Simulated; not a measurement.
# LaBIn2Ru2, PBE: a self-consistent calculation at fixed positions

Program: an electronic-structure code (development build), plane waves with its own PAW datasets. The cell is a known structure type with other elements put in, then strained and with its atoms displaced. It was generated, and needn't be a real material.

## Input

Lengths are in Å, energies in eV and positions fractional. Keys for the starting density, mixing and convergence are left out.

```yaml
crystal:
  lattice:
    - [4.453642, 0.012745, 0.006174]
    - [0.012745, 4.503761, -0.010688]
    - [0.008302, -0.014371, 5.976244]
  atoms:
    - { symbol: La, position: [0.002334, 0.997104, 0.491783] }
    - { symbol: B, position: [0.994199, 0.010609, 0.001973] }
    - { symbol: In, position: [0.502396, 0.500294, 0.26323] }
    - { symbol: In, position: [0.490416, 0.504008, 0.743495] }
    - { symbol: Ru, position: [0.995181, 0.505377, 0.994875] }
    - { symbol: Ru, position: [0.49126, 5.9e-05, 0.986339] }
kpoints:
  mp_grid: { grid: [4, 4, 3], shift: [0.0, 0.0, 0.0] }
magnetization:
  spin_polarized: false
scf:
  occupations: { method: fermi_dirac }
  lower_state_search: "off"
hamiltonian:
  pseudopotentials: { kind: paw }
  xc: pbe
basis:
  ecutwfc: 420
```

## Result

- Free energy: -29360.8431 eV per cell, -4893.4739 eV per atom (its zero depends on the PAW datasets)
- Energy extrapolated to zero smearing: -29360.8001 eV per cell
- Valence electrons: 72
- k-points at the start of the run: 26
- Spin: not polarised

Electrons near each atom are the smooth valence density's integral over a sphere (radii in Å: La 1.40, B 1.15, In 1.40, Ru 1.40). The spheres may overlap, only waves up to 11 Å⁻¹ are summed, and the values aren't ionic charges.

| Atom | Electrons |
|---|---|
| La 1 | 8.13 |
| B 2 | 2.73 |
| In 3 | 11.65 |
| In 4 | 11.73 |
| Ru 5 | 15.14 |
| Ru 6 | 15.14 |

Long-wave Fourier components of the smooth valence density, as its integral over the cell times exp(-iG·r), in electrons:

| h k l | d, Å | Re | Im |
|---|---|---|---|
| 0 0 1 | 5.976 | 20.8 | 1.23 |
| 0 1 0 | 4.504 | -11.1 | 0.68 |
| 1 0 0 | 4.454 | -11.1 | -0.78 |
| 0 1 -1 | 3.605 | -2.19 | -0.14 |
| 0 1 1 | 3.588 | -2.59 | 0.45 |
| 1 0 1 | 3.576 | -1.60 | -1.02 |
| 1 0 -1 | 3.566 | -2.96 | 0.78 |
| 1 1 0 | 3.176 | 1.31 | -0.41 |
| 1 -1 0 | 3.158 | 1.27 | -0.63 |
| 0 0 2 | 2.988 | 9.10 | 3.25 |
| 1 1 -1 | 2.806 | -20.9 | 0.72 |
| 1 1 1 | 2.803 | -21.6 | -1.76 |
| 1 -1 1 | 2.798 | -21.8 | -2.12 |
| 1 -1 -1 | 2.786 | -20.4 | 0.40 |

This state isn't known to be the ground state.
